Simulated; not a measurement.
# Se4Cd4Bi4, PBE: a self-consistent calculation at fixed positions

Program: an electronic-structure code (development build), plane waves with its own PAW datasets. The cell is a known structure type with other elements put in, at an estimated volume. It was generated, and needn't be a real material.

## Input

Lengths are in Å, energies in eV and positions fractional. Keys for the starting density, mixing and convergence are left out.

```yaml
crystal:
  lattice:
    - [7.757904, 0.0, 0.0]
    - [0.0, 4.812628, 0.0]
    - [0.0, 0.0, 9.018164]
  atoms:
    - { symbol: Se, position: [0.3179, 0.25, 0.1048] }
    - { symbol: Se, position: [0.1821, 0.75, 0.6048] }
    - { symbol: Se, position: [0.8179, 0.25, 0.3952] }
    - { symbol: Se, position: [0.6821, 0.75, 0.8952] }
    - { symbol: Cd, position: [0.6706, 0.25, 0.0822] }
    - { symbol: Cd, position: [0.8294, 0.75, 0.5822] }
    - { symbol: Cd, position: [0.1706, 0.25, 0.4178] }
    - { symbol: Cd, position: [0.3294, 0.75, 0.9178] }
    - { symbol: Bi, position: [0.5005, 0.25, 0.6772] }
    - { symbol: Bi, position: [0.9995, 0.75, 0.1772] }
    - { symbol: Bi, position: [0.0005, 0.25, 0.8228] }
    - { symbol: Bi, position: [0.4995, 0.75, 0.3228] }
kpoints:
  mp_grid: { grid: [3, 4, 2], shift: [0.5, 0.0, 0.0] }
magnetization:
  spin_polarized: false
scf:
  occupations: { method: fermi_dirac, width: 0.0456 }
  lower_state_search: "off"
hamiltonian:
  pseudopotentials: { kind: paw }
  xc: pbe
basis:
  ecutwfc: 420
```

## Result

- Free energy: -104478.9610 eV per cell, -8706.5801 eV per atom (its zero depends on the PAW datasets)
- Energy extrapolated to zero smearing: -104478.9161 eV per cell
- Valence electrons: 204
- k-points at the start of the run: 12
- Spin: not polarised

Electrons near each atom are the smooth valence density's integral over a sphere (radii in Å: Se 1.40, Cd 1.40, Bi 1.40). The spheres may overlap, only waves up to 11 Å⁻¹ are summed, and the values aren't ionic charges.

| Atom | Electrons |
|---|---|
| Se 1 | 14.84 |
| Se 2 | 14.84 |
| Se 3 | 14.84 |
| Se 4 | 14.84 |
| Cd 5 | 18.59 |
| Cd 6 | 18.59 |
| Cd 7 | 18.59 |
| Cd 8 | 18.59 |
| Bi 9 | 12.61 |
| Bi 10 | 12.61 |
| Bi 11 | 12.61 |
| Bi 12 | 12.61 |

Long-wave Fourier components of the smooth valence density, as its integral over the cell times exp(-iG·r), in electrons:

| h k l | d, Å | Re | Im |
|---|---|---|---|
| 1 0 1 | 5.881 | -26.4 | 0.00 |
| 1 0 -1 | 5.881 | -26.4 | 0.00 |
| 0 0 2 | 4.509 | 20.5 | 0.00 |
| 0 1 1 | 4.246 | -25.8 | 0.00 |
| 0 1 -1 | 4.246 | 25.8 | 0.00 |
| 1 0 2 | 3.898 | 2.82 | 0.00 |
| 1 0 -2 | 3.898 | -2.82 | 0.00 |
| 2 0 0 | 3.879 | -26.9 | 0.00 |
| 1 1 1 | 3.724 | 11.0 | 0.00 |
| 1 1 -1 | 3.724 | 11.0 | 0.00 |
| 1 -1 1 | 3.724 | -11.0 | 0.00 |
| 1 -1 -1 | 3.724 | -11.0 | 0.00 |
| 2 0 1 | 3.563 | -2.29 | 0.00 |
| 2 0 -1 | 3.563 | 2.29 | 0.00 |

This state isn't known to be the ground state.
